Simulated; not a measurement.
# S8Mg2Sc4, PBE: a self-consistent calculation at fixed positions

Program: an electronic-structure code (development build), plane waves with its own PAW datasets. The cell is strained, with displaced atoms. It was generated, and needn't be a real material.

## Input

Lengths are in Å, energies in eV and positions fractional. Keys for the starting density, mixing and convergence are left out.

```yaml
crystal:
  lattice:
    - [-0.013321, 5.233121, 5.297377]
    - [5.35916, -0.027103, 5.311159]
    - [5.3937, 5.281444, -0.061643]
  atoms:
    - { symbol: S, position: [0.386859, 0.408657, 0.319569] }
    - { symbol: S, position: [0.370749, 0.894091, 0.844615] }
    - { symbol: S, position: [0.366923, 0.38305, 0.82241] }
    - { symbol: S, position: [0.881744, 0.418694, 0.867247] }
    - { symbol: S, position: [0.868652, 0.395752, 0.374573] }
    - { symbol: S, position: [0.890557, 0.847683, 0.879888] }
    - { symbol: S, position: [0.385958, 0.843465, 0.380064] }
    - { symbol: S, position: [0.890374, 0.874273, 0.351109] }
    - { symbol: Mg, position: [0.012587, 0.96314, 0.996538] }
    - { symbol: Mg, position: [0.291121, 0.257423, 0.200047] }
    - { symbol: Sc, position: [0.63605, 0.59037, 0.612524] }
    - { symbol: Sc, position: [0.109956, 0.659119, 0.594131] }
    - { symbol: Sc, position: [0.605039, 0.685693, 0.072453] }
    - { symbol: Sc, position: [0.630777, 0.105202, 0.60684] }
kpoints:
  mp_grid: { grid: [3, 3, 3], shift: [0.0, 0.5, 0.0] }
magnetization:
  spin_polarized: false
scf:
  occupations: { method: fermi_dirac }
  lower_state_search: "off"
hamiltonian:
  pseudopotentials: { kind: paw }
  xc: pbe
basis:
  ecutwfc: 420
```

## Result

- Free energy: -19629.9718 eV per cell, -1402.1408 eV per atom (its zero depends on the PAW datasets)
- Energy extrapolated to zero smearing: -19629.9716 eV per cell
- Valence electrons: 112
- k-points at the start of the run: 14
- Spin: not polarised

Electrons near each atom are the smooth valence density's integral over a sphere (radii in Å: S 1.32, Mg 1.40, Sc 1.40). The spheres may overlap, only waves up to 11 Å⁻¹ are summed, and the values aren't ionic charges.

| Atom | Electrons |
|---|---|
| S 1 | 5.39 |
| S 2 | 5.50 |
| S 3 | 5.45 |
| S 4 | 5.37 |
| S 5 | 5.37 |
| S 6 | 5.52 |
| S 7 | 5.46 |
| S 8 | 5.48 |
| Mg 9 | 9.51 |
| Mg 10 | 9.13 |
| Sc 11 | 9.58 |
| Sc 12 | 9.64 |
| Sc 13 | 9.63 |
| Sc 14 | 9.38 |

Long-wave Fourier components of the smooth valence density, as its integral over the cell times exp(-iG·r), in electrons:

| h k l | d, Å | Re | Im |
|---|---|---|---|
| 0 0 1 | 6.209 | -2.37 | 4.80 |
| 0 1 0 | 6.156 | -4.24 | 12.0 |
| 1 0 0 | 6.134 | -5.47 | 3.75 |
| 1 1 1 | 6.114 | -4.99 | -5.07 |
| 0 1 1 | 5.383 | 1.54 | 0.29 |
| 1 1 0 | 5.335 | -0.65 | 4.15 |
| 1 0 1 | 5.270 | -2.61 | -1.88 |
| 1 0 -1 | 3.806 | 14.1 | -4.76 |
| 0 1 -1 | 3.776 | 15.6 | 1.22 |
| 1 1 2 | 3.773 | 15.9 | -1.44 |
| 1 2 1 | 3.772 | 16.0 | -5.17 |
| 1 -1 0 | 3.759 | 14.2 | -5.14 |
| 2 1 1 | 3.723 | 14.5 | -0.75 |
| 0 1 2 | 3.253 | 9.25 | 20.0 |

This state isn't known to be the ground state.
